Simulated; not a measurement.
# B6Ir8P2, PBE: a self-consistent calculation at fixed positions

Program: an electronic-structure code (development build), plane waves with its own PAW datasets. The cell is a known structure type with other elements put in, then strained and with its atoms displaced. It was generated, and needn't be a real material.

## Input

Lengths are in Å, energies in eV and positions fractional. Keys for the starting density, mixing and convergence are left out.

```yaml
crystal:
  lattice:
    - [2.923164, -0.009424, 0.004069]
    - [-0.078016, 23.841662, -0.069055]
    - [0.004098, -0.008401, 2.901974]
  atoms:
    - { symbol: B, position: [0.000498, 0.121205, 0.992556] }
    - { symbol: B, position: [0.995, 0.880109, 0.003487] }
    - { symbol: Ir, position: [0.995693, 0.304024, 0.986341] }
    - { symbol: Ir, position: [0.003405, 0.694179, 0.013153] }
    - { symbol: B, position: [0.997634, 0.233717, 0.503474] }
    - { symbol: B, position: [0.004318, 0.76431, 0.486097] }
    - { symbol: Ir, position: [0.495466, 0.803779, 0.977899] }
    - { symbol: Ir, position: [0.479648, 0.193675, 0.997775] }
    - { symbol: Ir, position: [0.496079, 0.915219, 0.507327] }
    - { symbol: Ir, position: [0.507806, 0.085047, 0.501654] }
    - { symbol: P, position: [0.511391, 0.500064, 0.007761] }
    - { symbol: Ir, position: [0.992894, 0.41749, 0.494264] }
    - { symbol: Ir, position: [0.999097, 0.584315, 0.505279] }
    - { symbol: B, position: [0.49346, 0.622446, 0.009441] }
    - { symbol: B, position: [0.493383, 0.37697, 0.008775] }
    - { symbol: P, position: [0.991718, 0.000183, 0.005424] }
kpoints:
  mp_grid: { grid: [6, 1, 6], shift: [0.5, 0.5, 0.5] }
magnetization:
  spin_polarized: false
scf:
  occupations: { method: fermi_dirac }
  lower_state_search: "off"
hamiltonian:
  pseudopotentials: { kind: paw }
  xc: pbe
basis:
  ecutwfc: 420
```

## Result

- Free energy: -97929.3473 eV per cell, -6120.5842 eV per atom (its zero depends on the PAW datasets)
- Energy extrapolated to zero smearing: -97929.2207 eV per cell
- Valence electrons: 164
- k-points at the start of the run: 18
- Spin: not polarised

Electrons near each atom are the smooth valence density's integral over a sphere (radii in Å: B 1.15, Ir 1.40, P 1.39). The spheres may overlap, only waves up to 11 Å⁻¹ are summed, and the values aren't ionic charges.

| Atom | Electrons |
|---|---|
| B 1 | 3.05 |
| B 2 | 3.00 |
| Ir 3 | 16.02 |
| Ir 4 | 16.06 |
| B 5 | 3.01 |
| B 6 | 3.03 |
| Ir 7 | 16.16 |
| Ir 8 | 16.22 |
| Ir 9 | 16.12 |
| Ir 10 | 16.12 |
| P 11 | 4.24 |
| Ir 12 | 16.04 |
| Ir 13 | 16.08 |
| B 14 | 3.01 |
| B 15 | 2.93 |
| P 16 | 4.20 |

Long-wave Fourier components of the smooth valence density, as its integral over the cell times exp(-iG·r), in electrons:

| h k l | d, Å | Re | Im |
|---|---|---|---|
| 0 1 0 | 23.841 | 0.48 | 0.14 |
| 0 2 0 | 11.921 | -14.1 | -0.99 |
| 0 3 0 | 7.947 | -2.20 | -0.17 |
| 0 4 0 | 5.960 | -16.9 | 0.81 |
| 0 5 0 | 4.768 | 1.02 | -0.10 |
| 0 6 0 | 3.974 | -24.1 | 1.82 |
| 0 7 0 | 3.406 | -1.23 | -1.06 |
| 0 8 0 | 2.980 | -44.2 | -1.49 |
| 1 0 0 | 2.923 | 2.49 | -0.65 |
| 1 -1 0 | 2.904 | -39.2 | -0.61 |
| 0 0 1 | 2.902 | 5.19 | 1.68 |
| 1 1 0 | 2.899 | -38.9 | -0.74 |
| 0 1 -1 | 2.883 | -0.21 | -1.30 |
| 0 1 1 | 2.879 | -0.02 | 0.97 |

This state isn't known to be the ground state.
